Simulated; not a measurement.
# Au2, PBE: a self-consistent calculation at fixed positions

Program: an electronic-structure code (development build), plane waves with its own PAW datasets. The cell is a known structure type with other elements put in, at an estimated volume. It was generated, and needn't be a real material.

## Input

Lengths are in Å, energies in eV and positions fractional. Keys for the starting density, mixing and convergence are left out.

```yaml
crystal:
  lattice:
    - [1.573557, 2.725478, 0.0]
    - [-1.573557, 2.725478, 0.0]
    - [0.0, 0.0, 4.988614]
  atoms:
    - { symbol: Au, position: [0.3333, 0.3334, 0.25] }
    - { symbol: Au, position: [0.6666, 0.6667, 0.75] }
kpoints:
  mp_grid: { grid: [7, 7, 4], shift: [0.0, 0.0, 0.0] }
magnetization:
  spin_polarized: false
scf:
  occupations: { method: cold, width: 0.0757 }
  lower_state_search: "off"
hamiltonian:
  pseudopotentials: { kind: paw }
  xc: pbe
basis:
  ecutwfc: 420
```

## Result

- Free energy: -26298.2864 eV per cell, -13149.1432 eV per atom (its zero depends on the PAW datasets)
- Energy extrapolated to zero smearing: -26298.2860 eV per cell
- Valence electrons: 38
- k-points at the start of the run: 48
- Spin: not polarised

Electrons near each atom are the smooth valence density's integral over a sphere (radii in Å: Au 1.40). The spheres may overlap, only waves up to 11 Å⁻¹ are summed, and the values aren't ionic charges.

| Atom | Electrons |
|---|---|
| Au 1 | 17.61 |
| Au 2 | 17.61 |

Long-wave Fourier components of the smooth valence density, as its integral over the cell times exp(-iG·r), in electrons:

| h k l | d, Å | Re | Im |
|---|---|---|---|
| 1 0 0 | 2.725 | -10.7 | 0.00 |
| 0 1 0 | 2.725 | -10.7 | 0.00 |
| 1 1 0 | 2.725 | -10.7 | 0.00 |
| 0 0 2 | 2.494 | -19.3 | 0.00 |
| 1 0 1 | 2.392 | -15.9 | -0.01 |
| 1 0 -1 | 2.392 | 15.9 | 0.01 |
| 0 1 1 | 2.392 | -15.9 | 0.01 |
| 0 1 -1 | 2.392 | 15.9 | -0.01 |
| 1 1 1 | 2.392 | 15.9 | 0.00 |
| 1 1 -1 | 2.392 | -15.9 | 0.00 |
| 1 0 2 | 1.840 | 6.12 | 0.00 |
| 1 0 -2 | 1.840 | 6.12 | 0.00 |
| 0 1 2 | 1.840 | 6.12 | 0.00 |
| 0 1 -2 | 1.840 | 6.12 | 0.00 |

This state isn't known to be the ground state.
